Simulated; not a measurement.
# Mg2Mo2N4, PBE: a self-consistent calculation at fixed positions

Program: an electronic-structure code (development build), plane waves with its own PAW datasets. The cell is strained, with displaced atoms. It was generated, and needn't be a real material.

## Input

Lengths are in Å, energies in eV and positions fractional. Keys for the starting density, mixing and convergence are left out.

```yaml
crystal:
  lattice:
    - [2.919522, -0.000743, -0.00105]
    - [-1.460399, 2.52853, 0.010322]
    - [-0.003806, 0.041003, 10.558492]
  atoms:
    - { symbol: Mg, position: [0.983005, 0.001042, 0.982493] }
    - { symbol: Mg, position: [0.003794, 0.978354, 0.499101] }
    - { symbol: Mo, position: [0.343185, 0.687651, 0.746702] }
    - { symbol: Mo, position: [0.682698, 0.35555, 0.259255] }
    - { symbol: "N", position: [0.413885, 0.750772, 0.132968] }
    - { symbol: "N", position: [0.662429, 0.346756, 0.634947] }
    - { symbol: "N", position: [0.338263, 0.677134, 0.367793] }
    - { symbol: "N", position: [0.682094, 0.305041, 0.880379] }
kpoints:
  mp_grid: { grid: [7, 7, 2], shift: [0.0, 0.5, 0.0] }
magnetization:
  spin_polarized: false
scf:
  occupations: { method: fermi_dirac }
  lower_state_search: "off"
hamiltonian:
  pseudopotentials: { kind: paw }
  xc: pbe
basis:
  ecutwfc: 420
```

## Result

- Free energy: -15301.3440 eV per cell, -1912.6680 eV per atom (its zero depends on the PAW datasets)
- Energy extrapolated to zero smearing: -15301.3343 eV per cell
- Valence electrons: 68
- k-points at the start of the run: 50
- Spin: not polarised

Electrons near each atom are the smooth valence density's integral over a sphere (radii in Å: Mg 1.40, Mo 1.40, N 1.02). The spheres may overlap, only waves up to 11 Å⁻¹ are summed, and the values aren't ionic charges.

| Atom | Electrons |
|---|---|
| Mg 1 | 9.98 |
| Mg 2 | 9.62 |
| Mo 3 | 13.25 |
| Mo 4 | 13.37 |
| N 5 | 4.94 |
| N 6 | 5.11 |
| N 7 | 5.16 |
| N 8 | 5.06 |

Long-wave Fourier components of the smooth valence density, as the integral over the cell of the density times exp(-iG·r), in electrons:

| h k l | d, Å | Re | Im |
|---|---|---|---|
| 0 0 1 | 10.558 | -0.76 | 0.76 |
| 0 0 2 | 5.279 | -6.37 | 2.86 |
| 0 0 3 | 3.519 | 2.38 | 2.74 |
| 0 0 4 | 2.640 | 13.8 | 3.30 |
| 1 -1 0 | 2.529 | 0.21 | -0.41 |
| 0 1 0 | 2.528 | 2.89 | 2.09 |
| 1 0 0 | 2.528 | 0.25 | 2.25 |
| 0 1 1 | 2.463 | -1.22 | 0.12 |
| 1 -1 -1 | 2.462 | 3.12 | 2.19 |
| 1 0 1 | 2.460 | 3.70 | 2.42 |
| 1 -1 1 | 2.457 | -4.04 | 2.32 |
| 1 0 -1 | 2.457 | -4.37 | 0.81 |
| 0 1 -1 | 2.454 | 4.33 | -2.16 |
| 0 1 2 | 2.287 | 19.1 | 0.27 |

This state isn't known to be the ground state.
